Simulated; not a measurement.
# TeFH2, r2SCAN: a self-consistent calculation at fixed positions

Program: an electronic-structure code (development build), plane waves with its own PAW datasets. The system is an isolated atom, molecule or cluster in a periodic box.

## Input

Lengths are in Å, energies in eV and positions fractional. Keys for the starting density, mixing and convergence are left out.

```yaml
crystal:
  lattice:
    - [11.25377, 0.0, 0.0]
    - [0.0, 11.719735, 0.0]
    - [0.0, 0.0, 11.447944]
  atoms:
    - { symbol: Te, position: [0.491738396, 0.515659007, 0.501990548] }
    - { symbol: F, position: [0.60058822, 0.383531574, 0.510268903] }
    - { symbol: H, position: [0.496389433, 0.616468426, 0.607362812] }
    - { symbol: H, position: [0.39941178, 0.530205946, 0.392637188] }
kpoints:
  mp_grid: { grid: [1, 1, 1], shift: [0.0, 0.0, 0.0] }
magnetization:
  spin_polarized: false
scf:
  occupations: { method: fermi_dirac }
  lower_state_search: "off"
hamiltonian:
  pseudopotentials: { kind: paw }
  xc: r2scan
basis:
  ecutwfc: 500
```

## Result

- Free energy: -7832.3049 eV per cell, -1958.0762 eV per atom (its zero depends on the PAW datasets)
- Energy extrapolated to zero smearing: -7832.2352 eV per cell
- Valence electrons: 25
- k-points at the start of the run: 1
- Spin: not polarised

Electrons near each atom are the smooth valence density's integral over a sphere (radii in Å: Te 1.40, F 0.96, H 0.66). The spheres may overlap, only waves up to 11 Å⁻¹ are summed, and the values aren't ionic charges.

| Atom | Electrons |
|---|---|
| Te 1 | 14.34 |
| F 2 | 6.68 |
| H 3 | 0.63 |
| H 4 | 0.66 |

Long-wave Fourier components of the smooth valence density, as its integral over the cell times exp(-iG·r), in electrons:

| h k l | d, Å | Re | Im |
|---|---|---|---|
| 0 1 0 | 11.720 | -22.0 | -2.45 |
| 0 0 1 | 11.448 | -23.7 | 0.65 |
| 1 0 0 | 11.254 | -22.5 | 2.83 |
| 0 1 1 | 8.189 | 20.9 | 2.21 |
| 0 1 -1 | 8.189 | 20.8 | 2.99 |
| 1 1 0 | 8.117 | 22.8 | -0.18 |
| 1 -1 0 | 8.117 | 17.0 | -3.30 |
| 1 0 1 | 8.025 | 20.8 | -3.56 |
| 1 0 -1 | 8.025 | 21.8 | -2.26 |
| 1 1 1 | 6.622 | -21.3 | 0.66 |
| 1 1 -1 | 6.622 | -22.2 | -0.42 |
| 1 -1 1 | 6.622 | -15.7 | 3.84 |
| 1 -1 -1 | 6.622 | -16.5 | 3.27 |
| 0 2 0 | 5.860 | 14.8 | 2.83 |

This state isn't known to be the ground state.
